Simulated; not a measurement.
# Ga5Zr5TlCl, r2SCAN: a self-consistent calculation at fixed positions

Program: an electronic-structure code (development build), plane waves with its own PAW datasets. The cell is a stack of two films. It was generated, and needn't be a real material.

## Input

Lengths are in Å, energies in eV and positions fractional. Keys for the starting density, mixing and convergence are left out.

```yaml
crystal:
  lattice:
    - [3.749966, -0.0023, 0.000544]
    - [0.908284, -3.5063, -0.000735]
    - [0.002563, 0.004369, 17.680712]
  atoms:
    - { symbol: Ga, position: [0.763159, 0.103609, 0.109134] }
    - { symbol: Ga, position: [0.089869, 0.426051, 0.253542] }
    - { symbol: Ga, position: [0.422309, 0.760985, 0.400664] }
    - { symbol: Ga, position: [0.751962, 0.099613, 0.539063] }
    - { symbol: Ga, position: [0.086819, 0.4314, 0.685312] }
    - { symbol: Zr, position: [0.09444, 0.423207, 0.035505] }
    - { symbol: Zr, position: [0.431068, 0.752402, 0.182661] }
    - { symbol: Zr, position: [0.77754, 0.083228, 0.325844] }
    - { symbol: Zr, position: [0.086971, 0.431375, 0.472647] }
    - { symbol: Zr, position: [0.421005, 0.783503, 0.617028] }
    - { symbol: Tl, position: [0.724882, 0.713231, 0.792109] }
    - { symbol: Cl, position: [0.21883, 0.214041, 0.917544] }
kpoints:
  mp_grid: { grid: [5, 5, 1], shift: [0.5, 0.0, 0.5] }
magnetization:
  spin_polarized: false
scf:
  occupations: { method: fermi_dirac }
  lower_state_search: "off"
hamiltonian:
  pseudopotentials: { kind: paw }
  xc: r2scan
basis:
  ecutwfc: 500
```

## Result

- Free energy: -52466.0009 eV per cell, -4372.1667 eV per atom (its zero depends on the PAW datasets)
- Energy extrapolated to zero smearing: -52465.9019 eV per cell
- Valence electrons: 145
- k-points at the start of the run: 13
- Spin: not polarised

Electrons near each atom are the smooth valence density's integral over a sphere (radii in Å: Ga 1.40, Zr 1.40, Tl 1.40, Cl 1.28). The spheres may overlap, only waves up to 11 Å⁻¹ are summed, and the values aren't ionic charges.

| Atom | Electrons |
|---|---|
| Ga 1 | 12.82 |
| Ga 2 | 12.84 |
| Ga 3 | 12.75 |
| Ga 4 | 12.85 |
| Ga 5 | 12.49 |
| Zr 6 | 10.25 |
| Zr 7 | 10.36 |
| Zr 8 | 10.35 |
| Zr 9 | 10.44 |
| Zr 10 | 10.35 |
| Tl 11 | 11.34 |
| Cl 12 | 6.36 |

Long-wave Fourier components of the smooth valence density, as its integral over the cell times exp(-iG·r), in electrons:

| h k l | d, Å | Re | Im |
|---|---|---|---|
| 0 0 1 | 17.681 | -18.4 | -15.7 |
| 0 0 2 | 8.840 | -2.96 | -14.3 |
| 0 0 3 | 5.894 | -1.34 | -6.44 |
| 0 0 4 | 4.420 | -0.68 | -3.15 |
| 1 0 0 | 3.630 | 9.14 | 1.52 |
| 1 0 1 | 3.556 | 4.75 | 1.79 |
| 1 0 -1 | 3.555 | 6.43 | -1.18 |
| 0 0 5 | 3.536 | -3.19 | -4.66 |
| 0 1 0 | 3.506 | -6.89 | -2.64 |
| 0 1 -1 | 3.439 | 3.62 | -1.58 |
| 0 1 1 | 3.438 | -6.76 | -13.7 |
| 1 0 2 | 3.358 | 1.68 | -3.46 |
| 1 0 -2 | 3.357 | -5.09 | 3.71 |
| 0 1 -2 | 3.259 | 18.1 | -10.4 |

This state isn't known to be the ground state.
